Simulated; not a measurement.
# MgAu4, HSE06: a self-consistent calculation at fixed positions

Program: an electronic-structure code (development build), plane waves with its own PAW datasets. The system is an isolated atom, molecule or cluster in a periodic box.

## Input

Lengths are in Å, energies in eV and positions fractional. Keys for the starting density, mixing and convergence are left out.

```yaml
crystal:
  lattice:
    - [13.862006, 0.0, 0.0]
    - [0.0, 13.513315, 0.0]
    - [0.0, 0.0, 14.690719]
  atoms:
    - { symbol: Mg, position: [0.439072726, 0.46752473, 0.539135321], spin: 0.4 }
    - { symbol: Au, position: [0.659958878, 0.439636114, 0.532529363], spin: 0.4 }
    - { symbol: Au, position: [0.407462054, 0.426949896, 0.337250171], spin: 0.4 }
    - { symbol: Au, position: [0.375708377, 0.653552718, 0.603893039], spin: 0.4 }
    - { symbol: Au, position: [0.340041122, 0.346447282, 0.662749829], spin: 0.4 }
kpoints:
  mp_grid: { grid: [1, 1, 1], shift: [0, 0, 0] }
magnetization:
  spin_polarized: true
scf:
  occupations: { method: fermi_dirac, width: 0.0165 }
hamiltonian:
  pseudopotentials: { kind: paw }
  xc: hse06
basis:
  ecutwfc: 420
```

## Result

- Free energy: -54524.6007 eV per cell, -10904.9201 eV per atom (its zero depends on the PAW datasets)
- Energy extrapolated to zero smearing: -54524.6007 eV per cell
- Valence electrons: 86
- k-points at the start of the run: 1
- Spin: collinear
- Total spin moment of the cell: about 2.0 μB

Electrons near each atom are the smooth valence density's integral over a sphere (radii in Å: Mg 1.40, Au 1.40). The spheres may overlap, only waves up to 11 Å⁻¹ are summed, and the values aren't ionic charges. The spin moments are the program's own, from other spheres that don't overlap.

| Atom | Electrons | Spin moment, μB |
|---|---|---|
| Mg 1 | 8.61 | 0.01 |
| Au 2 | 17.63 | 0.24 |
| Au 3 | 17.63 | 0.22 |
| Au 4 | 17.64 | 0.19 |
| Au 5 | 17.65 | 0.18 |

Long-wave Fourier components of the smooth valence density, as its integral over the cell times exp(-iG·r), in electrons:

| h k l | d, Å | Re | Im |
|---|---|---|---|
| 0 0 1 | 14.691 | -61.8 | 17.4 |
| 1 0 0 | 13.862 | -57.6 | -26.8 |
| 0 1 0 | 13.513 | -64.4 | -17.0 |
| 1 0 1 | 10.082 | 51.3 | 4.48 |
| 1 0 -1 | 10.082 | 31.2 | 19.0 |
| 0 1 1 | 9.946 | 46.2 | 1.69 |
| 0 1 -1 | 9.946 | 48.9 | 15.5 |
| 1 1 0 | 9.676 | 42.4 | 23.6 |
| 1 -1 0 | 9.676 | 45.5 | 4.64 |
| 1 1 1 | 8.081 | -34.5 | -6.91 |
| 1 1 -1 | 8.081 | -38.3 | -10.6 |
| 1 -1 1 | 8.081 | -34.3 | 1.22 |
| 1 -1 -1 | 8.081 | -21.8 | -1.00 |
| 0 0 2 | 7.345 | 12.7 | -27.9 |

This state isn't known to be the ground state.
